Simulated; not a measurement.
# Cl6Ga2, r2SCAN: a self-consistent calculation at fixed positions

Program: an electronic-structure code (development build), plane waves with its own PAW datasets. The cell is strained, with displaced atoms. It was generated, and needn't be a real material.

## Input

Lengths are in Å, energies in eV and positions fractional. Keys for the starting density, mixing and convergence are left out.

```yaml
crystal:
  lattice:
    - [0.159792, 6.820522, 0.018432]
    - [5.569362, -3.271005, 0.065269]
    - [-1.751361, 3.351484, -5.861959]
  atoms:
    - { symbol: Cl, position: [0.735803, 0.053984, 0.032711] }
    - { symbol: Cl, position: [0.272554, 0.016727, 0.00956] }
    - { symbol: Cl, position: [0.265403, 0.117459, 0.597705] }
    - { symbol: Cl, position: [0.658353, 0.813191, 0.46804] }
    - { symbol: Cl, position: [0.200154, 0.615153, 0.225424] }
    - { symbol: Cl, position: [0.809119, 0.44055, 0.780788] }
    - { symbol: Ga, position: [0.372454, 0.918048, 0.198986] }
    - { symbol: Ga, position: [0.652065, 0.095144, 0.766331] }
kpoints:
  mp_grid: { grid: [3, 4, 3], shift: [0.0, 0.0, 0.5] }
magnetization:
  spin_polarized: false
scf:
  occupations: { method: fermi_dirac }
  lower_state_search: "off"
hamiltonian:
  pseudopotentials: { kind: paw }
  xc: r2scan
basis:
  ecutwfc: 500
```

## Result

- Free energy: -14089.1313 eV per cell, -1761.1414 eV per atom (its zero depends on the PAW datasets)
- Energy extrapolated to zero smearing: -14089.1313 eV per cell
- Valence electrons: 68
- k-points at the start of the run: 19
- Spin: not polarised

Electrons near each atom are the smooth valence density's integral over a sphere (radii in Å: Cl 1.28, Ga 1.40). The spheres may overlap, only waves up to 11 Å⁻¹ are summed, and the values aren't ionic charges.

| Atom | Electrons |
|---|---|
| Cl 1 | 6.35 |
| Cl 2 | 6.33 |
| Cl 3 | 6.22 |
| Cl 4 | 6.34 |
| Cl 5 | 6.67 |
| Cl 6 | 6.43 |
| Ga 7 | 13.35 |
| Ga 8 | 12.92 |

Long-wave Fourier components of the smooth valence density, as the integral over the cell of the density times exp(-iG·r), in electrons:

| h k l | d, Å | Re | Im |
|---|---|---|---|
| 0 0 1 | 5.846 | 7.53 | 1.24 |
| 1 0 0 | 5.655 | -15.6 | -0.02 |
| 1 -1 1 | 5.430 | -10.1 | 0.28 |
| 0 1 0 | 5.367 | 26.5 | -0.15 |
| 1 0 1 | 4.917 | -21.8 | 0.20 |
| 1 -1 0 | 4.791 | -24.9 | -0.91 |
| 0 1 -1 | 4.756 | -12.1 | -2.44 |
| 1 0 -1 | 3.543 | 18.0 | -2.66 |
| 1 -1 2 | 3.476 | 19.6 | 4.00 |
| 0 1 1 | 3.456 | 22.1 | -2.55 |
| 2 -1 1 | 3.407 | 27.2 | 0.87 |
| 1 1 0 | 3.363 | -7.78 | -3.39 |
| 1 -2 1 | 3.229 | -7.65 | 2.32 |
| 1 0 2 | 3.015 | -6.05 | 2.16 |

This state isn't known to be the ground state.
